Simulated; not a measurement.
# Ni3Be, PBE: a self-consistent calculation at fixed positions

Program: an electronic-structure code (development build), plane waves with its own PAW datasets. The cell is a known structure type with other elements put in, then strained and with its atoms displaced. It was generated, and needn't be a real material.

## Input

Lengths are in Å, energies in eV and positions fractional. Keys for the starting density, mixing and convergence are left out.

```yaml
crystal:
  lattice:
    - [-0.006769, 3.457315, 0.05508]
    - [3.423532, -0.006769, -0.021552]
    - [1.730362, 1.669098, -3.560589]
  atoms:
    - { symbol: Ni, position: [0.514733, 0.504753, 0.983268] }
    - { symbol: Be, position: [0.978019, 0.990992, 0.993895] }
    - { symbol: Ni, position: [0.78578, 0.257189, 0.500654] }
    - { symbol: Ni, position: [0.241465, 0.771658, 0.477681] }
kpoints:
  mp_grid: { grid: [6, 6, 5], shift: [0.0, 0.5, 0.5] }
magnetization:
  spin_polarized: false
scf:
  occupations: { method: fermi_dirac }
  lower_state_search: "off"
hamiltonian:
  pseudopotentials: { kind: paw }
  xc: pbe
basis:
  ecutwfc: 420
```

## Result

- Free energy: -17612.3758 eV per cell, -4403.0939 eV per atom (its zero depends on the PAW datasets)
- Energy extrapolated to zero smearing: -17612.2861 eV per cell
- Valence electrons: 56
- k-points at the start of the run: 90
- Spin: not polarised

Electrons near each atom are the smooth valence density's integral over a sphere (radii in Å: Ni 1.38, Be 1.31). The spheres may overlap, only waves up to 11 Å⁻¹ are summed, and the values aren't ionic charges.

| Atom | Electrons |
|---|---|
| Ni 1 | 17.95 |
| Be 2 | 2.09 |
| Ni 3 | 17.98 |
| Ni 4 | 17.96 |

Long-wave Fourier components of the smooth valence density, as its integral over the cell times exp(-iG·r), in electrons:

| h k l | d, Å | Re | Im |
|---|---|---|---|
| 0 0 1 | 3.576 | -13.8 | -0.42 |
| 1 0 0 | 3.151 | -9.35 | 1.07 |
| 0 1 1 | 3.103 | -12.4 | -0.99 |
| 1 0 1 | 3.074 | -19.0 | 0.06 |
| 0 1 0 | 3.073 | -11.9 | 0.34 |
| 1 -1 0 | 2.437 | -11.4 | -0.85 |
| 1 1 1 | 2.428 | -11.3 | 2.44 |
| 1 -1 -1 | 2.043 | 31.6 | -3.10 |
| 1 1 0 | 2.021 | 31.1 | -4.95 |
| 1 1 2 | 1.996 | 30.6 | 0.11 |
| 1 0 -1 | 1.992 | -11.6 | 2.28 |
| 1 -1 1 | 1.985 | 30.4 | 1.91 |
| 0 1 2 | 1.968 | -12.2 | -1.94 |
| 0 1 -1 | 1.945 | -12.5 | 1.76 |

This state isn't known to be the ground state.
